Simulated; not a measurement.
# CaF6Pd, PBE with spin-orbit coupling: a self-consistent calculation at fixed positions

Program: an electronic-structure code (development build), plane waves with its own PAW datasets. The cell is strained, with displaced atoms. It was generated, and needn't be a real material.

## Input

Lengths are in Å, energies in eV and positions fractional. Keys for the starting density, mixing and convergence are left out.

```yaml
crystal:
  lattice:
    - [2.501469, 4.356838, -0.002928]
    - [-2.582088, 4.403383, -0.01539]
    - [-2.543538, 1.473396, 4.823433]
  atoms:
    - { symbol: Ca, position: [0.500669, 0.99282, 0.526154] }
    - { symbol: F, position: [0.217921, 0.892831, 0.758712] }
    - { symbol: F, position: [0.888327, 0.478741, 0.788799] }
    - { symbol: F, position: [0.635546, 0.108004, 0.812255] }
    - { symbol: F, position: [0.781686, 0.106572, 0.237119] }
    - { symbol: F, position: [0.077339, 0.584969, 0.216802] }
    - { symbol: F, position: [0.376727, 0.845519, 0.213861] }
    - { symbol: Pd, position: [0.99064, 0.954643, 0.998463] }
kpoints:
  mp_grid: { grid: [4, 5, 4], shift: [0.0, 0.5, 0.5] }
magnetization:
  noncollinear: true
  spin_orbit: true
scf:
  occupations: { method: gaussian, width: 0.0534 }
hamiltonian:
  pseudopotentials: { kind: paw_fr }
  xc: pbe
basis:
  ecutwfc: 420
```

## Result

- Free energy: -13638.5283 eV per cell, -1704.8160 eV per atom (its zero depends on the PAW datasets)
- Energy extrapolated to zero smearing: -13638.5283 eV per cell
- Valence electrons: 70
- k-points at the start of the run: 40
- Spin: spinor wavefunctions, with every site's spin moment under 0.01 μB

Electrons near each atom are the smooth valence density's integral over a sphere (radii in Å: Ca 1.40, F 0.96, Pd 1.40). The spheres may overlap, only waves up to 11 Å⁻¹ are summed, and the values aren't ionic charges.

| Atom | Electrons |
|---|---|
| Ca 1 | 8.80 |
| F 2 | 6.82 |
| F 3 | 6.71 |
| F 4 | 6.93 |
| F 5 | 6.72 |
| F 6 | 7.16 |
| F 7 | 6.70 |
| Pd 8 | 20.16 |

Long-wave Fourier components of the smooth valence density, as its integral over the cell times exp(-iG·r), in electrons:

| h k l | d, Å | Re | Im |
|---|---|---|---|
| 0 0 1 | 4.833 | 14.8 | 1.04 |
| 0 1 1 | 4.231 | 11.7 | 4.96 |
| 1 1 0 | 4.197 | 8.81 | 4.97 |
| 1 0 0 | 4.179 | 10.8 | 2.33 |
| 0 1 0 | 3.792 | 25.5 | 7.48 |
| 1 1 1 | 3.742 | 23.5 | 2.53 |
| 1 0 -1 | 3.734 | 22.3 | 3.06 |
| 1 1 -1 | 2.798 | 9.54 | 7.30 |
| 0 1 2 | 2.797 | 15.0 | -0.96 |
| 1 0 1 | 2.791 | 13.1 | 0.83 |
| 1 2 1 | 2.552 | 2.12 | 7.50 |
| 1 -1 -1 | 2.541 | -2.14 | -2.74 |
| 2 1 0 | 2.512 | 1.07 | 3.39 |
| 0 1 -1 | 2.433 | 1.37 | 1.34 |

This state isn't known to be the ground state.
